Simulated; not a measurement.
# La4In4Pd8, r2SCAN: a self-consistent calculation at fixed positions

Program: an electronic-structure code (development build), plane waves with its own PAW datasets. The cell is a slab in vacuum. It was generated, and needn't be a real material.

## Input

Lengths are in Å, energies in eV and positions fractional. Keys for the starting density, mixing and convergence are left out.

```yaml
crystal:
  lattice:
    - [4.600539, 0.0, 0.0]
    - [2.30751, -10.128974, 0.0]
    - [0.0, 0.0, 23.95384841]
  atoms:
    - { symbol: La, position: [0.543175, 0.832737, 0.43522884] }
    - { symbol: La, position: [0.972728, 0.978774, 0.58414297] }
    - { symbol: La, position: [0.79226, 0.301373, 0.40667558] }
    - { symbol: La, position: [0.240497, 0.463242, 0.56198628] }
    - { symbol: In, position: [0.425527, 0.13936, 0.49568513] }
    - { symbol: In, position: [0.814428, 0.300274, 0.64515097] }
    - { symbol: In, position: [0.23326, 0.573133, 0.42302848] }
    - { symbol: In, position: [0.609549, 0.737829, 0.57669955] }
    - { symbol: Pd, position: [0.668044, 0.575085, 0.48052475] }
    - { symbol: Pd, position: [0.109183, 0.718056, 0.63003709] }
    - { symbol: Pd, position: [0.964852, 0.040561, 0.45817357] }
    - { symbol: Pd, position: [0.399701, 0.191075, 0.60805474] }
    - { symbol: Pd, position: [0.426181, 0.09877, 0.38318456] }
    - { symbol: Pd, position: [0.826201, 0.259182, 0.5404673] }
    - { symbol: Pd, position: [0.669541, 0.597223, 0.35484904] }
    - { symbol: Pd, position: [0.087796, 0.744577, 0.51350563] }
kpoints:
  mp_grid: { grid: [4, 2, 1], shift: [0.5, 0.5, 0.0] }
magnetization:
  spin_polarized: false
scf:
  occupations: { method: cold, width: 0.1288 }
  lower_state_search: "off"
hamiltonian:
  pseudopotentials: { kind: paw }
  xc: r2scan
efield:
  axis: 3
  dipole_correction: true
basis:
  ecutwfc: 500
```

## Result

- Free energy: -103396.8761 eV per cell, -6462.3048 eV per atom (its zero depends on the PAW datasets)
- Energy extrapolated to zero smearing: -103396.8759 eV per cell
- Valence electrons: 240
- k-points at the start of the run: 4
- Spin: not polarised

Electrons near each atom are the smooth valence density's integral over a sphere (radii in Å: La 1.40, In 1.40, Pd 1.40). The spheres may overlap, only waves up to 11 Å⁻¹ are summed, and the values aren't ionic charges.

| Atom | Electrons |
|---|---|
| La 1 | 8.22 |
| La 2 | 8.22 |
| La 3 | 8.13 |
| La 4 | 8.18 |
| In 5 | 11.67 |
| In 6 | 11.52 |
| In 7 | 11.64 |
| In 8 | 11.63 |
| Pd 9 | 17.47 |
| Pd 10 | 17.33 |
| Pd 11 | 17.41 |
| Pd 12 | 17.40 |
| Pd 13 | 17.26 |
| Pd 14 | 17.47 |
| Pd 15 | 17.18 |
| Pd 16 | 17.45 |

Long-wave Fourier components of the smooth valence density, as the integral over the cell of the density times exp(-iG·r), in electrons:

| h k l | d, Å | Re | Im |
|---|---|---|---|
| 0 0 1 | 23.954 | -202 | 6.44 |
| 0 0 2 | 11.977 | 111 | -9.28 |
| 0 1 0 | 10.129 | -3.50 | -0.90 |
| 0 1 1 | 9.329 | 5.84 | 2.83 |
| 0 1 -1 | 9.329 | -5.85 | -2.86 |
| 0 0 3 | 7.985 | -19.1 | 7.09 |
| 0 1 2 | 7.734 | -0.23 | 0.30 |
| 0 1 -2 | 7.734 | 13.3 | 4.72 |
| 0 1 3 | 6.271 | -5.11 | -8.12 |
| 0 1 -3 | 6.271 | -11.6 | -3.73 |
| 0 0 4 | 5.989 | -31.0 | -1.23 |
| 0 1 4 | 5.155 | 1.34 | 16.5 |
| 0 1 -4 | 5.155 | 2.43 | 1.90 |
| 0 2 0 | 5.064 | -33.6 | -63.0 |

This state isn't known to be the ground state.
